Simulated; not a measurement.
# CaNiBi, PBE: a self-consistent calculation at fixed positions

Program: an electronic-structure code (development build), plane waves with its own PAW datasets. The cell is a known structure type with other elements put in, then strained and with its atoms displaced. It was generated, and needn't be a real material.

## Input

Lengths are in Å, energies in eV and positions fractional. Keys for the starting density, mixing and convergence are left out.

```yaml
crystal:
  lattice:
    - [-0.017601, 3.31848, 3.310267]
    - [3.326709, 0.001311, 3.291355]
    - [3.33684, 3.309699, -0.00882]
  atoms:
    - { symbol: Ca, position: [0.000332, 0.996431, 0.976809] }
    - { symbol: Ni, position: [0.233807, 0.230734, 0.268687] }
    - { symbol: Bi, position: [0.492398, 0.502973, 0.495295] }
kpoints:
  mp_grid: { grid: [5, 5, 5], shift: [0.5, 0.5, 0.0] }
magnetization:
  spin_polarized: false
scf:
  occupations: { method: fermi_dirac }
  lower_state_search: "off"
hamiltonian:
  pseudopotentials: { kind: paw }
  xc: pbe
basis:
  ecutwfc: 420
```

## Result

- Free energy: -20054.2965 eV per cell, -6684.7655 eV per atom (its zero depends on the PAW datasets)
- Energy extrapolated to zero smearing: -20054.2508 eV per cell
- Valence electrons: 43
- k-points at the start of the run: 63
- Spin: not polarised

Electrons near each atom are the smooth valence density's integral over a sphere (radii in Å: Ca 1.40, Ni 1.38, Bi 1.40). The spheres may overlap, only waves up to 11 Å⁻¹ are summed, and the values aren't ionic charges.

| Atom | Electrons |
|---|---|
| Ca 1 | 8.52 |
| Ni 2 | 17.47 |
| Bi 3 | 12.91 |

Long-wave Fourier components of the smooth valence density, as its integral over the cell times exp(-iG·r), in electrons:

| h k l | d, Å | Re | Im |
|---|---|---|---|
| 1 0 0 | 3.851 | -1.65 | -15.5 |
| 0 0 1 | 3.837 | -5.04 | -14.3 |
| 1 1 1 | 3.824 | -4.84 | 15.5 |
| 0 1 0 | 3.821 | -1.35 | -14.6 |
| 0 1 1 | 3.341 | 0.50 | 1.07 |
| 1 0 1 | 3.313 | 0.44 | 1.77 |
| 1 1 0 | 3.305 | 0.86 | -2.78 |
| 1 0 -1 | 2.359 | 21.7 | 2.04 |
| 1 -1 0 | 2.355 | 22.0 | 0.04 |
| 1 1 2 | 2.350 | 21.7 | 1.71 |
| 2 1 1 | 2.344 | 21.6 | 3.76 |
| 1 2 1 | 2.340 | 21.5 | 3.71 |
| 0 1 -1 | 2.337 | 21.4 | 1.98 |
| 1 -1 -1 | 2.017 | -1.83 | 9.69 |

This state isn't known to be the ground state.
